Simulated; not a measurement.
# Al2N2, r2SCAN: a self-consistent calculation at fixed positions

Program: an electronic-structure code (development build), plane waves with its own PAW datasets. The cell is strained, with displaced atoms. It was generated, and needn't be a real material.

## Input

Lengths are in Å, energies in eV and positions fractional. Keys for the starting density, mixing and convergence are left out.

```yaml
crystal:
  lattice:
    - [3.114742, 0.024278, 0.042523]
    - [-1.536346, 2.693553, 0.055874]
    - [0.068042, 0.14252, 5.010579]
  atoms:
    - { symbol: Al, position: [0.344442, 0.655429, 0.004292] }
    - { symbol: Al, position: [0.721804, 0.41623, 0.437391] }
    - { symbol: "N", position: [0.321867, 0.657592, 0.369988] }
    - { symbol: "N", position: [0.669742, 0.353257, 0.868672] }
kpoints:
  mp_grid: { grid: [7, 7, 4], shift: [0.0, 0.0, 0.0] }
magnetization:
  spin_polarized: false
scf:
  occupations: { method: tetrahedron }
  lower_state_search: "off"
hamiltonian:
  pseudopotentials: { kind: paw }
  xc: r2scan
basis:
  ecutwfc: 500
```

## Result

- Free energy: -1855.4261 eV per cell, -463.8565 eV per atom (its zero depends on the PAW datasets)
- Valence electrons: 16
- k-points at the start of the run: 99
- Spin: not polarised

Electrons near each atom are the smooth valence density's integral over a sphere (radii in Å: Al 1.40, N 1.02). The spheres may overlap, only waves up to 11 Å⁻¹ are summed, and the values aren't ionic charges.

| Atom | Electrons |
|---|---|
| Al 1 | 3.52 |
| Al 2 | 3.69 |
| N 3 | 5.35 |
| N 4 | 5.08 |

Long-wave Fourier components of the smooth valence density, as its integral over the cell times exp(-iG·r), in electrons:

| h k l | d, Å | Re | Im |
|---|---|---|---|
| 0 0 1 | 5.003 | 0.16 | -0.54 |
| 1 0 0 | 2.715 | -3.26 | -0.15 |
| 0 1 0 | 2.702 | -4.27 | 0.28 |
| 1 -1 0 | 2.681 | -3.20 | -0.11 |
| 0 0 2 | 2.502 | -0.16 | 6.19 |
| 1 0 1 | 2.440 | -3.95 | 3.31 |
| 0 1 1 | 2.436 | 3.47 | -3.11 |
| 1 -1 -1 | 2.368 | -3.41 | -3.58 |
| 1 -1 1 | 2.358 | 3.86 | -2.98 |
| 1 0 -1 | 2.336 | 3.46 | 3.32 |
| 0 1 -1 | 2.323 | -3.31 | -2.97 |
| 0 1 2 | 1.890 | 0.04 | -2.23 |
| 1 0 2 | 1.889 | 0.35 | -1.67 |
| 1 -1 -2 | 1.834 | 0.20 | 1.51 |

This state isn't known to be the ground state.
